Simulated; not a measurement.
# WBa2ZnO6, PBE with spin-orbit coupling: a self-consistent calculation at fixed positions

Program: an electronic-structure code (development build), plane waves with its own PAW datasets. The cell is strained, with displaced atoms. It was generated, and needn't be a real material.

## Input

Lengths are in Å, energies in eV and positions fractional. Keys for the starting density, mixing and convergence are left out.

```yaml
crystal:
  lattice:
    - [0.128297, 4.044638, 3.938948]
    - [4.545967, 0.048428, 4.018817]
    - [4.561325, 4.139865, 0.03307]
  atoms:
    - { symbol: W, position: [0.006498, 0.012549, 0.97933] }
    - { symbol: Ba, position: [0.258092, 0.255541, 0.24133] }
    - { symbol: Ba, position: [0.75203, 0.741624, 0.759161] }
    - { symbol: Zn, position: [0.495253, 0.504056, 0.502974] }
    - { symbol: O, position: [0.765032, 0.225018, 0.232036] }
    - { symbol: O, position: [0.243192, 0.763648, 0.220931] }
    - { symbol: O, position: [0.230797, 0.765524, 0.780297] }
    - { symbol: O, position: [0.779582, 0.221356, 0.77734] }
    - { symbol: O, position: [0.227963, 0.235921, 0.77908] }
    - { symbol: O, position: [0.768259, 0.772465, 0.233077] }
kpoints:
  mp_grid: { grid: [4, 4, 4], shift: [0.5, 0.0, 0.0] }
magnetization:
  noncollinear: true
  spin_orbit: true
scf:
  occupations: { method: methfessel_paxton, width: 0.0447 }
hamiltonian:
  pseudopotentials: { kind: paw_fr }
  xc: pbe
basis:
  ecutwfc: 420
```

## Result

- Free energy: -29049.9777 eV per cell, -2904.9978 eV per atom (its zero depends on the PAW datasets)
- Energy extrapolated to zero smearing: -29049.9777 eV per cell
- Valence electrons: 82
- k-points at the start of the run: 32
- Spin: spinor wavefunctions, with every site's spin moment under 0.01 μB

Electrons near each atom are the smooth valence density's integral over a sphere (radii in Å: W 1.40, Ba 1.40, Zn 1.40, O 0.95). The spheres may overlap, only waves up to 11 Å⁻¹ are summed, and the values aren't ionic charges.

| Atom | Electrons |
|---|---|
| W 1 | 13.98 |
| Ba 2 | 7.37 |
| Ba 3 | 7.37 |
| Zn 4 | 11.07 |
| O 5 | 5.64 |
| O 6 | 5.71 |
| O 7 | 5.67 |
| O 8 | 5.84 |
| O 9 | 5.83 |
| O 10 | 5.73 |

Long-wave Fourier components of the smooth valence density, as its integral over the cell times exp(-iG·r), in electrons:

| h k l | d, Å | Re | Im |
|---|---|---|---|
| 1 1 1 | 4.870 | 5.02 | 0.12 |
| 0 0 1 | 4.827 | 6.01 | 1.22 |
| 0 1 0 | 4.808 | 3.73 | -0.36 |
| 1 0 0 | 4.686 | 3.67 | -0.75 |
| 0 1 1 | 4.486 | 19.0 | -0.05 |
| 1 0 1 | 4.066 | 19.1 | 1.41 |
| 1 1 0 | 3.961 | 18.9 | -0.48 |
| 1 1 2 | 3.065 | 14.5 | 0.15 |
| 1 2 1 | 3.010 | 13.9 | -0.27 |
| 1 -1 0 | 2.963 | 13.6 | 1.99 |
| 1 0 -1 | 2.930 | 13.3 | -2.56 |
| 0 1 -1 | 2.855 | 12.9 | -1.25 |
| 2 1 1 | 2.820 | 12.7 | 0.84 |
| 1 2 2 | 2.690 | -3.00 | 0.88 |

This state isn't known to be the ground state.
